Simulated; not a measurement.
# Na2O2Hg, r2SCAN: a self-consistent calculation at fixed positions

Program: an electronic-structure code (development build), plane waves with its own PAW datasets. The cell matches entry 1537419 of the Crystallography Open Database, at 1.035 times its volume per atom.

## Input

Lengths are in Å, energies in eV and positions fractional. Keys for the starting density, mixing and convergence are left out.

```yaml
crystal:
  lattice:
    - [0.0, 3.45205, 0.0]
    - [3.45205, 0.0, 0.0]
    - [1.726025, 1.726025, -6.726086]
  atoms:
    - { symbol: Na, position: [0.325, 0.325, 0.35] }
    - { symbol: Na, position: [0.675, 0.675, 0.65] }
    - { symbol: O, position: [0.148, 0.148, 0.704] }
    - { symbol: O, position: [0.852, 0.852, 0.296] }
    - { symbol: Hg, position: [0.0, 0.0, 0.0] }
kpoints:
  mp_grid: { grid: [5, 5, 3], shift: [0.0, 0.0, 0.5] }
magnetization:
  spin_polarized: false
scf:
  occupations: { method: gaussian, width: 0.1295 }
  lower_state_search: "off"
hamiltonian:
  pseudopotentials: { kind: paw }
  xc: r2scan
basis:
  ecutwfc: 500
```

## Result

- Free energy: -17943.0225 eV per cell, -3588.6045 eV per atom (its zero depends on the PAW datasets)
- Energy extrapolated to zero smearing: -17943.0225 eV per cell
- Valence electrons: 50
- k-points at the start of the run: 24
- Spin: not polarised

Electrons near each atom are the smooth valence density's integral over a sphere (radii in Å: Na 1.40, O 0.95, Hg 1.40). The spheres may overlap, only waves up to 11 Å⁻¹ are summed, and the values aren't ionic charges.

| Atom | Electrons |
|---|---|
| Na 1 | 8.34 |
| Na 2 | 8.34 |
| O 3 | 5.63 |
| O 4 | 5.63 |
| Hg 5 | 18.84 |

Long-wave Fourier components of the smooth valence density, as its integral over the cell times exp(-iG·r), in electrons:

| h k l | d, Å | Re | Im |
|---|---|---|---|
| 0 0 1 | 6.726 | 4.83 | 0.00 |
| 0 0 2 | 3.363 | 0.95 | 0.00 |
| 0 1 0 | 3.344 | 13.0 | 0.00 |
| 0 1 1 | 3.344 | 13.0 | 0.00 |
| 1 0 0 | 3.344 | 13.0 | 0.00 |
| 1 0 1 | 3.344 | 13.0 | 0.00 |
| 0 1 2 | 2.735 | 16.2 | 0.00 |
| 0 1 -1 | 2.735 | 16.2 | 0.00 |
| 1 0 2 | 2.735 | 16.2 | 0.00 |
| 1 0 -1 | 2.735 | 16.2 | 0.00 |
| 1 1 1 | 2.441 | 29.8 | 0.00 |
| 1 -1 0 | 2.441 | 29.8 | 0.00 |
| 1 1 0 | 2.295 | 0.49 | 0.00 |
| 1 1 2 | 2.295 | 0.49 | 0.00 |

This state isn't known to be the ground state.
